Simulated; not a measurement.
# YTmCs2Se6Zn2, PBE: a self-consistent calculation at fixed positions

Program: an electronic-structure code (development build), plane waves with its own PAW datasets. The cell is a crystal's, with a point defect. It was generated, and needn't be a real material.

## Input

Lengths are in Å, energies in eV and positions fractional. Keys for the starting density, mixing and convergence are left out.

```yaml
crystal:
  lattice:
    - [4.125612, -0.009183, -0.014267]
    - [2.08051, -7.963377, -0.014779]
    - [0.037607, -0.010452, -10.906954]
  atoms:
    - { symbol: "Y", position: [0.029242, 0.993941, 0.981993] }
    - { symbol: Tm, position: [0.992585, 0.003938, 0.504721] }
    - { symbol: Cs, position: [0.703434, 0.525667, 0.740665] }
    - { symbol: Cs, position: [0.281558, 0.470645, 0.223923] }
    - { symbol: Se, position: [0.36381, 0.230655, 0.895163] }
    - { symbol: Se, position: [0.578585, 0.780563, 0.434058] }
    - { symbol: Se, position: [0.581271, 0.773293, 0.050547] }
    - { symbol: Se, position: [0.36056, 0.222781, 0.537669] }
    - { symbol: Se, position: [0.056607, 0.897307, 0.751264] }
    - { symbol: Se, position: [0.005236, 0.112631, 0.24392] }
    - { symbol: Zn, position: [0.468792, 0.056883, 0.729691] }
    - { symbol: Zn, position: [0.497461, 0.937497, 0.227581] }
kpoints:
  mp_grid: { grid: [5, 3, 2], shift: [0.0, 0.5, 0.5] }
magnetization:
  spin_polarized: false
scf:
  occupations: { method: fermi_dirac }
  lower_state_search: "off"
hamiltonian:
  pseudopotentials: { kind: paw }
  xc: pbe
total_charge: -1
basis:
  ecutwfc: 420
```

## Result

- Free energy: -67561.0857 eV per cell, -5630.0905 eV per atom (its zero depends on the PAW datasets)
- Energy extrapolated to zero smearing: -67560.8824 eV per cell
- Valence electrons: 173
- k-points at the start of the run: 15
- Spin: not polarised

Electrons near each atom are the smooth valence density's integral over a sphere (radii in Å: Y 1.40, Tm 1.40, Cs 1.40, Se 1.40, Zn 1.40). The spheres may overlap, only waves up to 11 Å⁻¹ are summed, and the values aren't ionic charges.

| Atom | Electrons |
|---|---|
| Y 1 | 8.96 |
| Tm 2 | 21.03 |
| Cs 3 | 6.71 |
| Cs 4 | 6.71 |
| Se 5 | 15.19 |
| Se 6 | 15.10 |
| Se 7 | 15.21 |
| Se 8 | 15.17 |
| Se 9 | 15.29 |
| Se 10 | 15.24 |
| Zn 11 | 11.60 |
| Zn 12 | 11.57 |

Long-wave Fourier components of the smooth valence density, as its integral over the cell times exp(-iG·r), in electrons:

| h k l | d, Å | Re | Im |
|---|---|---|---|
| 0 0 1 | 10.907 | -12.7 | 3.97 |
| 0 1 0 | 7.959 | 70.3 | -0.83 |
| 0 1 1 | 6.435 | -3.45 | 6.56 |
| 0 1 -1 | 6.423 | -23.3 | 2.33 |
| 0 0 2 | 5.453 | 4.91 | 0.91 |
| 0 1 2 | 4.503 | 7.30 | 3.27 |
| 0 1 -2 | 4.495 | -0.71 | 6.13 |
| 1 1 0 | 3.998 | -8.60 | -14.3 |
| 1 0 0 | 3.989 | -10.6 | -14.6 |
| 0 2 0 | 3.979 | 4.41 | 1.06 |
| 1 1 1 | 3.762 | -29.7 | -1.93 |
| 1 0 1 | 3.754 | -0.23 | 0.59 |
| 1 1 -1 | 3.745 | 12.6 | -3.03 |
| 0 2 1 | 3.741 | -12.5 | 5.47 |

This state isn't known to be the ground state.
